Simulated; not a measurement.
# Zn2Ga8, PBE: a self-consistent calculation at fixed positions

Program: an electronic-structure code (development build), plane waves with its own PAW datasets. The cell is a known structure type with other elements put in, at an estimated volume. It was generated, and needn't be a real material.

## Input

Lengths are in Å, energies in eV and positions fractional. Keys for the starting density, mixing and convergence are left out.

```yaml
crystal:
  lattice:
    - [5.552388, 0.0, 0.0]
    - [0.0, 6.473836, 0.0]
    - [-1.775886, 0.0, 5.142957]
  atoms:
    - { symbol: Zn, position: [0.5, 0.33737, 0.25] }
    - { symbol: Zn, position: [0.5, 0.66263, 0.75] }
    - { symbol: Ga, position: [0.2742, 0.6063, 0.0029] }
    - { symbol: Ga, position: [0.7258, 0.6063, 0.4971] }
    - { symbol: Ga, position: [0.7258, 0.3937, 0.9971] }
    - { symbol: Ga, position: [0.2742, 0.3937, 0.5029] }
    - { symbol: Ga, position: [0.2443, 0.1375, 0.0233] }
    - { symbol: Ga, position: [0.7557, 0.1375, 0.4767] }
    - { symbol: Ga, position: [0.7557, 0.8625, 0.9767] }
    - { symbol: Ga, position: [0.2443, 0.8625, 0.5233] }
kpoints:
  mp_grid: { grid: [4, 3, 4], shift: [0.5, 0.5, 0.0] }
magnetization:
  spin_polarized: false
scf:
  occupations: { method: cold, width: 0.1708 }
  lower_state_search: "off"
hamiltonian:
  pseudopotentials: { kind: paw }
  xc: pbe
basis:
  ecutwfc: 420
```

## Result

- Free energy: -36892.1860 eV per cell, -3689.2186 eV per atom (its zero depends on the PAW datasets)
- Energy extrapolated to zero smearing: -36892.1886 eV per cell
- Valence electrons: 128
- k-points at the start of the run: 16
- Spin: not polarised

Electrons near each atom are the smooth valence density's integral over a sphere (radii in Å: Zn 1.40, Ga 1.40). The spheres may overlap, only waves up to 11 Å⁻¹ are summed, and the values aren't ionic charges.

| Atom | Electrons |
|---|---|
| Zn 1 | 12.83 |
| Zn 2 | 12.83 |
| Ga 3 | 12.18 |
| Ga 4 | 12.18 |
| Ga 5 | 12.18 |
| Ga 6 | 12.18 |
| Ga 7 | 12.14 |
| Ga 8 | 12.14 |
| Ga 9 | 12.14 |
| Ga 10 | 12.14 |

Long-wave Fourier components of the smooth valence density, as its integral over the cell times exp(-iG·r), in electrons:

| h k l | d, Å | Re | Im |
|---|---|---|---|
| 0 1 0 | 6.474 | -17.8 | 0.00 |
| 1 0 0 | 5.248 | -26.1 | 0.00 |
| 1 1 0 | 4.077 | 16.1 | 0.00 |
| 1 -1 0 | 4.077 | 16.1 | 0.00 |
| 0 1 1 | 4.027 | -20.7 | 0.00 |
| 0 1 -1 | 4.027 | 20.7 | 0.00 |
| 1 1 -1 | 3.681 | -21.3 | 0.00 |
| 1 -1 -1 | 3.681 | 21.3 | 0.00 |
| 0 2 0 | 3.237 | -5.16 | 0.00 |
| 1 1 1 | 2.861 | 9.02 | 0.00 |
| 1 -1 1 | 2.861 | -9.02 | 0.00 |
| 1 2 0 | 2.755 | 5.97 | 0.00 |
| 1 -2 0 | 2.755 | 5.97 | 0.00 |
| 0 2 1 | 2.740 | 8.65 | 0.00 |

This state isn't known to be the ground state.
